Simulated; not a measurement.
# K2Cu2F6, PBEsol +U: a self-consistent calculation at fixed positions

Program: an electronic-structure code (development build), plane waves with its own PAW datasets. The cell is strained, with displaced atoms. It was generated, and needn't be a real material.

## Input

Lengths are in Å, energies in eV and positions fractional. Keys for the starting density, mixing and convergence are left out.

```yaml
crystal:
  lattice:
    - [-2.945597, 2.966802, 3.974872]
    - [2.780424, -2.900086, 3.801817]
    - [3.00794, 2.962429, -3.925083]
  atoms:
    - { symbol: K, position: [0.232336, 0.220909, 0.973222] }
    - { symbol: K, position: [0.769864, 0.773422, 0.026542] }
    - { symbol: Cu, position: [0.505595, 0.978021, 0.487651] }
    - { symbol: Cu, position: [0.970473, 0.492903, 0.493765] }
    - { symbol: F, position: [0.73673, 0.222516, 0.486499] }
    - { symbol: F, position: [0.247954, 0.742999, 0.508172] }
    - { symbol: F, position: [0.723652, 0.210307, 0.955177] }
    - { symbol: F, position: [0.235645, 0.303551, 0.486166] }
    - { symbol: F, position: [0.276706, 0.773273, 0.075807] }
    - { symbol: F, position: [0.8054, 0.714684, 0.509681] }
kpoints:
  mp_grid: { grid: [4, 4, 4], shift: [0.0, 0.0, 0.0] }
magnetization:
  spin_polarized: true
scf:
  occupations: { method: fermi_dirac, width: 0.024 }
hamiltonian:
  pseudopotentials: { kind: paw }
  xc: pbesol
  hubbard:
    projectors: all-electron-ortho-atomic
    sites: [{ species: Cu, l: d, u_eff: 1.48 }]
    double_counting: amf
basis:
  ecutwfc: 420
```

## Result

- Free energy: -21015.3651 eV per cell, -2101.5365 eV per atom (its zero depends on the PAW datasets)
- Energy extrapolated to zero smearing: -21015.3651 eV per cell
- Valence electrons: 98
- k-points at the start of the run: 36
- Spin: collinear
- Total spin moment of the cell: about 0.0 μB

Electrons near each atom are the smooth valence density's integral over a sphere (radii in Å: K 1.40, Cu 1.40, F 0.96). The spheres may overlap, only waves up to 11 Å⁻¹ are summed, and the values aren't ionic charges. The spin moments are the program's own, from other spheres that don't overlap.

| Atom | Electrons | Spin moment, μB |
|---|---|---|
| K 1 | 7.83 | 0.00 |
| K 2 | 7.83 | 0.00 |
| Cu 3 | 19.38 | 0.60 |
| Cu 4 | 20.02 | -0.56 |
| F 5 | 6.73 | 0.01 |
| F 6 | 6.69 | 0.00 |
| F 7 | 6.69 | 0.04 |
| F 8 | 6.68 | -0.04 |
| F 9 | 6.75 | 0.06 |
| F 10 | 6.89 | -0.05 |

Long-wave Fourier components of the smooth valence density, as the integral over the cell of the density times exp(-iG·r), in electrons:

| h k l | d, Å | Re | Im |
|---|---|---|---|
| 1 0 0 | 4.753 | 1.51 | 3.18 |
| 1 0 -1 | 4.738 | -0.16 | -3.66 |
| 0 1 -1 | 4.673 | 2.19 | -1.56 |
| 0 1 0 | 4.547 | 1.88 | 1.95 |
| 0 0 1 | 4.185 | -32.9 | -3.37 |
| 1 -1 0 | 4.095 | -32.9 | 0.83 |
| 1 1 -1 | 3.885 | 31.0 | 0.97 |
| 1 -1 1 | 2.964 | 29.7 | 2.57 |
| 1 -1 -1 | 2.892 | 28.3 | -2.74 |
| 2 0 -1 | 2.880 | -27.4 | -5.25 |
| 1 1 -2 | 2.874 | -27.8 | 4.44 |
| 1 1 0 | 2.822 | -26.8 | -0.64 |
| 0 2 -1 | 2.761 | -28.3 | -4.84 |
| 0 1 -2 | 2.521 | -11.2 | -0.81 |

This state isn't known to be the ground state.
